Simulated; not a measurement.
# TiK2F6, BLYP: a self-consistent calculation at fixed positions

Program: an electronic-structure code (development build), plane waves with its own PAW datasets. The cell is a known structure type with other elements put in, at an estimated volume. It was generated, and needn't be a real material.

## Input

Lengths are in Å, energies in eV and positions fractional. Keys for the starting density, mixing and convergence are left out.

```yaml
crystal:
  lattice:
    - [6.042581, 0.0, 0.0]
    - [-3.021291, 5.233033, 0.0]
    - [0.0, 0.0, 4.866743]
  atoms:
    - { symbol: Ti, position: [0.0, 0.0, 0.0] }
    - { symbol: K, position: [0.6667, 0.3333, 0.3072] }
    - { symbol: K, position: [0.3333, 0.6667, 0.6928] }
    - { symbol: F, position: [0.144, 0.856, 0.2083] }
    - { symbol: F, position: [0.144, 0.288, 0.2083] }
    - { symbol: F, position: [0.712, 0.856, 0.2083] }
    - { symbol: F, position: [0.856, 0.144, 0.7917] }
    - { symbol: F, position: [0.288, 0.144, 0.7917] }
    - { symbol: F, position: [0.856, 0.712, 0.7917] }
kpoints:
  mp_grid: { grid: [4, 4, 4], shift: [0.0, 0.0, 0.0] }
magnetization:
  spin_polarized: false
scf:
  occupations: { method: fermi_dirac, width: 0.1039 }
  lower_state_search: "off"
hamiltonian:
  pseudopotentials: { kind: paw }
  xc: blyp
basis:
  ecutwfc: 420
```

## Result

- Free energy: -10470.5976 eV per cell, -1163.3997 eV per atom (its zero depends on the PAW datasets)
- Energy extrapolated to zero smearing: -10470.5976 eV per cell
- Valence electrons: 72
- k-points at the start of the run: 24
- Spin: not polarised

Electrons near each atom are the smooth valence density's integral over a sphere (radii in Å: Ti 1.40, K 1.40, F 0.96). The spheres may overlap, only waves up to 11 Å⁻¹ are summed, and the values aren't ionic charges.

| Atom | Electrons |
|---|---|
| Ti 1 | 13.24 |
| K 2 | 7.77 |
| K 3 | 7.77 |
| F 4 | 6.74 |
| F 5 | 6.74 |
| F 6 | 6.74 |
| F 7 | 6.74 |
| F 8 | 6.74 |
| F 9 | 6.74 |

Long-wave Fourier components of the smooth valence density, as its integral over the cell times exp(-iG·r), in electrons:

| h k l | d, Å | Re | Im |
|---|---|---|---|
| 0 1 0 | 5.233 | 15.7 | 0.00 |
| 1 0 0 | 5.233 | 15.7 | 0.00 |
| 1 -1 0 | 5.233 | 15.7 | 0.00 |
| 0 0 1 | 4.867 | 14.5 | 0.00 |
| 0 1 1 | 3.564 | 10.6 | 0.00 |
| 0 1 -1 | 3.564 | 15.4 | 0.00 |
| 1 0 1 | 3.564 | 15.4 | 0.00 |
| 1 0 -1 | 3.564 | 10.6 | 0.00 |
| 1 -1 1 | 3.564 | 10.6 | 0.00 |
| 1 -1 -1 | 3.564 | 15.4 | 0.00 |
| 1 1 0 | 3.021 | 8.20 | 0.00 |
| 1 -2 0 | 3.021 | 8.20 | 0.00 |
| 2 -1 0 | 3.021 | 8.20 | 0.00 |
| 0 2 0 | 2.616 | -11.9 | 0.00 |

This state isn't known to be the ground state.
